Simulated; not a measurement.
# Al2O2Cl2, B3LYP: a self-consistent calculation at fixed positions

Program: an electronic-structure code (development build), plane waves with its own PAW datasets. The cell is strained, with displaced atoms. It was generated, and needn't be a real material.

## Input

Lengths are in Å, energies in eV and positions fractional. Keys for the starting density, mixing and convergence are left out.

```yaml
crystal:
  lattice:
    - [3.676278, 0.000886, 0.008635]
    - [0.000884, 3.669085, -0.001654]
    - [0.018296, -0.003513, 7.744135]
  atoms:
    - { symbol: Al, position: [0.001263, 0.501939, 0.057376] }
    - { symbol: Al, position: [0.487659, 0.035169, 0.92669] }
    - { symbol: O, position: [0.974446, 0.019407, 0.9191] }
    - { symbol: O, position: [0.529094, 0.477333, 0.079246] }
    - { symbol: Cl, position: [0.988333, 0.972882, 0.282347] }
    - { symbol: Cl, position: [0.546368, 0.506747, 0.708751] }
kpoints:
  mp_grid: { grid: [3, 3, 2], shift: [0, 0, 0] }
magnetization:
  spin_polarized: false
scf:
  occupations: { method: fermi_dirac }
hamiltonian:
  pseudopotentials: { kind: paw }
  xc: b3lyp
total_charge: 1
basis:
  ecutwfc: 420
```

## Result

The hybrid ran on the mesh above. Its free energy and density were then corrected to a 5×5×3 mesh, by adding the change that a BLYP run showed between the two meshes.

- Free energy: -4399.8550 eV per cell, -733.3092 eV per atom (its zero depends on the PAW datasets)
- Valence electrons: 31
- k-points at the start of the run: 10
- Spin: not polarised

Electrons near each atom are the smooth valence density's integral over a sphere (radii in Å: Al 1.40, O 0.95, Cl 1.28). The spheres may overlap, only waves up to 11 Å⁻¹ are summed, and the values aren't ionic charges.

| Atom | Electrons |
|---|---|
| Al 1 | 2.89 |
| Al 2 | 2.88 |
| O 3 | 5.82 |
| O 4 | 5.81 |
| Cl 5 | 5.98 |
| Cl 6 | 6.02 |

Long-wave Fourier components of the smooth valence density, as its integral over the cell times exp(-iG·r), in electrons:

| h k l | d, Å | Re | Im |
|---|---|---|---|
| 0 0 1 | 7.744 | 11.1 | 0.17 |
| 0 0 2 | 3.872 | -1.44 | -0.29 |
| 1 0 0 | 3.676 | 0.18 | 3.27 |
| 0 1 0 | 3.669 | -0.11 | -0.62 |
| 1 0 1 | 3.327 | -0.57 | -2.27 |
| 0 1 -1 | 3.317 | -0.35 | 1.01 |
| 1 0 -1 | 3.315 | 0.92 | 4.45 |
| 0 1 1 | 3.315 | 0.69 | -3.87 |
| 1 0 2 | 2.672 | 0.14 | 8.80 |
| 0 1 -2 | 2.664 | -0.05 | -10.8 |
| 0 1 2 | 2.662 | -0.30 | 8.40 |
| 1 0 -2 | 2.660 | -0.64 | -8.94 |
| 1 1 0 | 2.598 | 13.2 | -0.17 |
| 1 -1 0 | 2.596 | 13.0 | -1.21 |

This state isn't known to be the ground state.
